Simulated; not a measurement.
# NV, PBE: a self-consistent calculation at fixed positions

Program: an electronic-structure code (development build), plane waves with its own PAW datasets. The cell is a known structure type with other elements put in, then strained and with its atoms displaced. It was generated, and needn't be a real material.

## Input

Lengths are in Å, energies in eV and positions fractional. Keys for the starting density, mixing and convergence are left out.

```yaml
crystal:
  lattice:
    - [0.009102, 1.987519, 1.98474]
    - [2.147571, -0.09423, 2.088072]
    - [2.144122, 2.087402, -0.090781]
  atoms:
    - { symbol: "N", position: [0.445941, 0.509679, 0.551697] }
    - { symbol: V, position: [0.969065, 0.025347, 0.007592] }
kpoints:
  mp_grid: { grid: [8, 7, 7], shift: [0.0, 0.0, 0.0] }
magnetization:
  spin_polarized: false
scf:
  occupations: { method: fermi_dirac }
  lower_state_search: "off"
hamiltonian:
  pseudopotentials: { kind: paw }
  xc: pbe
basis:
  ecutwfc: 420
```

## Result

- Free energy: -3298.2273 eV per cell, -1649.1137 eV per atom (its zero depends on the PAW datasets)
- Energy extrapolated to zero smearing: -3298.1951 eV per cell
- Valence electrons: 18
- k-points at the start of the run: 197
- Spin: not polarised

Electrons near each atom are the smooth valence density's integral over a sphere (radii in Å: N 1.02, V 1.40). The spheres may overlap, only waves up to 11 Å⁻¹ are summed, and the values aren't ionic charges.

| Atom | Electrons |
|---|---|
| N 1 | 5.01 |
| V 2 | 12.83 |

Long-wave Fourier components of the smooth valence density, as its integral over the cell times exp(-iG·r), in electrons:

| h k l | d, Å | Re | Im |
|---|---|---|---|
| 0 1 0 | 2.505 | 4.24 | -0.98 |
| 0 0 1 | 2.500 | 4.47 | 0.60 |
| 1 1 1 | 2.355 | 4.12 | 0.04 |
| 1 0 0 | 2.342 | 4.13 | 0.41 |
| 0 1 1 | 2.141 | 8.19 | -2.14 |
| 1 0 1 | 2.078 | 8.07 | 0.90 |
| 1 1 0 | 2.075 | 8.03 | 0.81 |
| 0 1 -1 | 1.542 | 4.97 | -0.12 |
| 1 2 1 | 1.495 | 4.67 | -0.74 |
| 1 1 2 | 1.494 | 4.64 | -0.61 |
| 1 -1 0 | 1.489 | 4.38 | 1.67 |
| 1 0 -1 | 1.486 | 4.33 | 1.52 |
| 2 1 1 | 1.404 | 4.00 | 0.83 |
| 0 2 1 | 1.296 | 2.01 | -0.74 |

This state isn't known to be the ground state.
